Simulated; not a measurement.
# Cu2Bi2Ba2, a composed functional: a self-consistent calculation at fixed positions

Program: an electronic-structure code (development build), plane waves with its own PAW datasets. The cell is strained, with displaced atoms. It was generated, and needn't be a real material.

## Input

Lengths are in Å, energies in eV and positions fractional. Keys for the starting density, mixing and convergence are left out.

```yaml
crystal:
  lattice:
    - [4.680069, 0.078773, -0.032513]
    - [-2.271815, 4.02867, 0.021947]
    - [-0.06493, 0.013121, 9.285252]
  atoms:
    - { symbol: Cu, position: [0.393485, 0.742977, 0.739732], spin: 1.0 }
    - { symbol: Cu, position: [0.646225, 0.351789, 0.257378], spin: 1.0 }
    - { symbol: Bi, position: [0.37789, 0.725051, 0.239869], spin: 0.0 }
    - { symbol: Bi, position: [0.649786, 0.315333, 0.750139], spin: 0.0 }
    - { symbol: Ba, position: [0.997915, 0.986213, 0.990326], spin: 0.0 }
    - { symbol: Ba, position: [0.957503, 0.010875, 0.479116], spin: 0.0 }
kpoints:
  mp_grid: { grid: [3, 3, 1], shift: [0, 0, 0] }
magnetization:
  spin_polarized: true
scf:
  occupations: { method: fermi_dirac }
hamiltonian:
  pseudopotentials: { kind: paw }
  xc: { preset: r2scan0, exx: 0.073 }
basis:
  ecutwfc: 500
```

## Result

The hybrid ran on the mesh above. Its free energy and density were then corrected to a 5×5×2 mesh, by adding the change that an r2SCAN run showed between the two meshes.

- Free energy: -50014.1859 eV per cell, -8335.6976 eV per atom (its zero depends on the PAW datasets)
- Valence electrons: 88
- k-points at the start of the run: 5
- Spin: collinear, with every site's spin moment under 0.01 μB

Electrons near each atom are the smooth valence density's integral over a sphere (radii in Å: Cu 1.40, Bi 1.40, Ba 1.40). The spheres may overlap, only waves up to 11 Å⁻¹ are summed, and the values aren't ionic charges.

| Atom | Electrons |
|---|---|
| Cu 1 | 18.58 |
| Cu 2 | 18.50 |
| Bi 3 | 13.15 |
| Bi 4 | 13.12 |
| Ba 5 | 7.35 |
| Ba 6 | 7.36 |

Long-wave Fourier components of the smooth valence density, as the integral over the cell of the density times exp(-iG·r), in electrons:

| h k l | d, Å | Re | Im |
|---|---|---|---|
| 0 0 1 | 9.284 | -1.08 | -0.57 |
| 0 0 2 | 4.642 | -44.3 | 0.29 |
| 1 0 0 | 4.115 | -26.1 | 5.54 |
| 0 1 0 | 4.066 | -5.73 | 4.06 |
| 1 -1 0 | 3.997 | -15.1 | -1.55 |
| 1 0 -1 | 3.777 | -6.85 | 0.28 |
| 1 0 1 | 3.747 | 8.90 | -3.42 |
| 0 1 1 | 3.729 | -9.59 | 6.99 |
| 0 1 -1 | 3.720 | 10.4 | -5.16 |
| 1 -1 -1 | 3.690 | 12.2 | 3.04 |
| 1 -1 1 | 3.654 | -10.8 | -6.00 |
| 1 0 -2 | 3.096 | 41.3 | -5.37 |
| 0 0 3 | 3.095 | 3.58 | -0.74 |
| 0 1 2 | 3.064 | 24.9 | -2.53 |

This state isn't known to be the ground state.
